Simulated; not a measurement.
# Be2Cd4SbMg, a composed functional: a self-consistent calculation at fixed positions

Program: an electronic-structure code (development build), plane waves with its own PAW datasets. The cell is a crystal's, with a point defect. It was generated, and needn't be a real material.

## Input

Lengths are in Å, energies in eV and positions fractional. Keys for the starting density, mixing and convergence are left out.

```yaml
crystal:
  lattice:
    - [-3.535333, 0.04295, 3.561644]
    - [3.54697, -0.00879, 3.573281]
    - [-0.051741, 7.191406, 0.03416]
  atoms:
    - { symbol: Be, position: [0.999225, 0.082017, 0.997412] }
    - { symbol: Be, position: [0.558731, 0.570562, 0.518917] }
    - { symbol: Cd, position: [0.971944, 0.542482, 0.210866] }
    - { symbol: Cd, position: [0.543924, 0.975181, 0.733043] }
    - { symbol: Cd, position: [0.022916, 0.451145, 0.723063] }
    - { symbol: Cd, position: [0.492198, 0.071604, 0.249497] }
    - { symbol: Sb, position: [0.999714, 0.067937, 0.443467] }
    - { symbol: Mg, position: [0.469958, 0.492711, 0.988057] }
kpoints:
  mp_grid: { grid: [4, 4, 3], shift: [0.0, 0.0, 0.5] }
magnetization:
  spin_polarized: false
scf:
  occupations: { method: fermi_dirac }
  lower_state_search: "off"
hamiltonian:
  pseudopotentials: { kind: paw }
  xc: { exchange: { rpw86: 0.62, pbe: 0.38 }, correlation: lyp }
basis:
  ecutwfc: 420
```

## Result

- Free energy: -41747.3797 eV per cell, -5218.4225 eV per atom (its zero depends on the PAW datasets)
- Energy extrapolated to zero smearing: -41747.3233 eV per cell
- Valence electrons: 109
- k-points at the start of the run: 26
- Spin: not polarised

Electrons near each atom are the smooth valence density's integral over a sphere (radii in Å: Be 1.31, Cd 1.40, Sb 1.40, Mg 1.40). The spheres may overlap, only waves up to 11 Å⁻¹ are summed, and the values aren't ionic charges.

| Atom | Electrons |
|---|---|
| Be 1 | 1.31 |
| Be 2 | 1.33 |
| Cd 3 | 18.76 |
| Cd 4 | 18.73 |
| Cd 5 | 18.76 |
| Cd 6 | 18.77 |
| Sb 7 | 13.12 |
| Mg 8 | 8.83 |

Long-wave Fourier components of the smooth valence density, as its integral over the cell times exp(-iG·r), in electrons:

| h k l | d, Å | Re | Im |
|---|---|---|---|
| 0 0 1 | 7.191 | -3.92 | -3.56 |
| 0 1 0 | 5.035 | 1.95 | -10.9 |
| 1 0 0 | 5.018 | 4.03 | 3.23 |
| 1 0 1 | 4.148 | -13.6 | -4.79 |
| 0 1 -1 | 4.131 | -16.3 | 7.43 |
| 0 1 1 | 4.117 | -20.6 | 1.58 |
| 1 0 -1 | 4.082 | -13.4 | 2.23 |
| 0 0 2 | 3.595 | -40.2 | -7.74 |
| 1 1 0 | 3.567 | -40.4 | 3.19 |
| 1 -1 0 | 3.541 | -35.3 | 4.95 |
| 1 1 1 | 3.208 | 5.40 | 2.61 |
| 1 -1 1 | 3.195 | -23.8 | -8.32 |
| 1 1 -1 | 3.184 | -6.39 | 9.39 |
| 1 -1 -1 | 3.159 | 22.5 | -2.64 |

This state isn't known to be the ground state.
